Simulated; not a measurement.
# Rh4As4, r2SCAN +U: a self-consistent calculation at fixed positions

Program: an electronic-structure code (development build), plane waves with its own PAW datasets. The cell is a known structure type with other elements put in, at an estimated volume. It was generated, and needn't be a real material.

## Input

Lengths are in Å, energies in eV and positions fractional. Keys for the starting density, mixing and convergence are left out.

```yaml
crystal:
  lattice:
    - [5.59955591, 0.0, 0.0]
    - [0.0, 6.20252593, 0.0]
    - [0.0, 0.0, 3.47001409]
  atoms:
    - { symbol: Rh, position: [0.0033, 0.1993, 0.25], spin: 1.0 }
    - { symbol: Rh, position: [0.9967, 0.8007, 0.75], spin: 1.0 }
    - { symbol: Rh, position: [0.5033, 0.3007, 0.25], spin: 1.0 }
    - { symbol: Rh, position: [0.4967, 0.6993, 0.75], spin: 1.0 }
    - { symbol: As, position: [0.1992, 0.5773, 0.25] }
    - { symbol: As, position: [0.8008, 0.4227, 0.75] }
    - { symbol: As, position: [0.6992, 0.9227, 0.25] }
    - { symbol: As, position: [0.3008, 0.0773, 0.75] }
kpoints:
  mp_grid: { grid: [3, 3, 5], shift: [0.5, 0.5, 0.5] }
magnetization:
  spin_polarized: true
scf:
  occupations: { method: fermi_dirac }
  lower_state_search: "off"
hamiltonian:
  pseudopotentials: { kind: paw }
  xc: r2scan
  hubbard:
    projectors: all-electron-ortho-atomic
    sites: [{ species: Rh, l: d, u_eff: 0.57 }]
basis:
  ecutwfc: 500
```

## Result

- Free energy: -45121.9837 eV per cell, -5640.2480 eV per atom (its zero depends on the PAW datasets)
- Energy extrapolated to zero smearing: -45121.9228 eV per cell
- Valence electrons: 128
- k-points at the start of the run: 12
- Spin: collinear, with every site's spin moment under 0.01 μB

Electrons near each atom are the smooth valence density's integral over a sphere (radii in Å: Rh 1.40, As 1.40). The spheres may overlap, only waves up to 11 Å⁻¹ are summed, and the values aren't ionic charges.

| Atom | Electrons |
|---|---|
| Rh 1 | 16.61 |
| Rh 2 | 16.61 |
| Rh 3 | 16.61 |
| Rh 4 | 16.61 |
| As 5 | 14.43 |
| As 6 | 14.43 |
| As 7 | 14.43 |
| As 8 | 14.43 |

Long-wave Fourier components of the smooth valence density, as its integral over the cell times exp(-iG·r), in electrons:

| h k l | d, Å | Re | Im |
|---|---|---|---|
| 1 1 0 | 4.156 | 3.37 | 0.00 |
| 1 -1 0 | 4.156 | 3.37 | 0.00 |
| 0 2 0 | 3.101 | -12.5 | 0.00 |
| 0 1 1 | 3.028 | -22.3 | 0.00 |
| 0 1 -1 | 3.028 | 22.3 | 0.00 |
| 2 0 0 | 2.800 | 9.80 | 0.00 |
| 1 2 0 | 2.713 | -29.8 | 0.00 |
| 1 -2 0 | 2.713 | 29.8 | 0.00 |
| 1 1 1 | 2.664 | 30.7 | 0.00 |
| 1 1 -1 | 2.664 | -30.7 | 0.00 |
| 1 -1 1 | 2.664 | 30.7 | 0.00 |
| 1 -1 -1 | 2.664 | -30.7 | 0.00 |
| 2 1 0 | 2.552 | 8.52 | 0.00 |
| 2 -1 0 | 2.552 | -8.52 | 0.00 |

This state isn't known to be the ground state.
